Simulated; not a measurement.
# BaBLa2O5, PBE: a self-consistent calculation at fixed positions

Program: an electronic-structure code (development build), plane waves with its own PAW datasets. The cell is a known structure type with other elements put in, then strained and with its atoms displaced. It was generated, and needn't be a real material.

## Input

Lengths are in Å, energies in eV and positions fractional. Keys for the starting density, mixing and convergence are left out.

```yaml
crystal:
  lattice:
    - [-0.032319, 5.9405, -0.057128]
    - [3.974817, -0.021108, -0.045301]
    - [2.039399, 3.015826, -5.904824]
  atoms:
    - { symbol: Ba, position: [0.016808, 0.022306, 0.994341] }
    - { symbol: B, position: [0.49928, 0.46495, 0.021266] }
    - { symbol: La, position: [0.684577, 0.248092, 0.604673] }
    - { symbol: La, position: [0.319096, 0.806864, 0.364413] }
    - { symbol: O, position: [0.145461, 0.335071, 0.285544] }
    - { symbol: O, position: [0.639728, 0.405243, 0.276737] }
    - { symbol: O, position: [0.866354, 0.584989, 0.743124] }
    - { symbol: O, position: [0.362317, 0.64212, 0.670847] }
    - { symbol: O, position: [0.45517, 0.009697, 0.996358] }
kpoints:
  mp_grid: { grid: [4, 5, 3], shift: [0.5, 0.0, 0.5] }
magnetization:
  spin_polarized: false
scf:
  occupations: { method: fermi_dirac }
  lower_state_search: "off"
hamiltonian:
  pseudopotentials: { kind: paw }
  xc: pbe
total_charge: -1
basis:
  ecutwfc: 420
```

## Result

- Free energy: -21437.4273 eV per cell, -2381.9364 eV per atom (its zero depends on the PAW datasets)
- Energy extrapolated to zero smearing: -21437.3757 eV per cell
- Valence electrons: 66
- k-points at the start of the run: 30
- Spin: not polarised

Electrons near each atom are the smooth valence density's integral over a sphere (radii in Å: Ba 1.40, B 1.15, La 1.40, O 0.95). The spheres may overlap, only waves up to 11 Å⁻¹ are summed, and the values aren't ionic charges.

| Atom | Electrons |
|---|---|
| Ba 1 | 7.45 |
| B 2 | 2.35 |
| La 3 | 8.44 |
| La 4 | 8.63 |
| O 5 | 5.66 |
| O 6 | 5.64 |
| O 7 | 5.60 |
| O 8 | 5.68 |
| O 9 | 5.74 |

Long-wave Fourier components of the smooth valence density, as its integral over the cell times exp(-iG·r), in electrons:

| h k l | d, Å | Re | Im |
|---|---|---|---|
| 0 0 1 | 5.852 | -1.78 | -1.52 |
| 1 0 1 | 5.338 | -4.86 | 0.57 |
| 1 0 0 | 5.255 | -7.20 | -2.46 |
| 0 1 1 | 3.790 | 4.07 | -2.44 |
| 0 1 0 | 3.736 | -4.31 | -2.24 |
| 1 -1 0 | 3.320 | -7.89 | -3.50 |
| 1 0 2 | 3.290 | 2.82 | 1.12 |
| 1 1 1 | 3.286 | -10.8 | -0.86 |
| 1 0 -1 | 3.232 | 8.05 | -1.63 |
| 2 0 1 | 2.970 | -0.05 | 2.60 |
| 0 0 2 | 2.926 | -5.86 | -0.43 |
| 1 1 2 | 2.902 | 7.07 | -2.51 |
| 1 -1 -1 | 2.898 | 4.31 | 0.33 |
| 1 -1 1 | 2.877 | 6.71 | -5.66 |

This state isn't known to be the ground state.
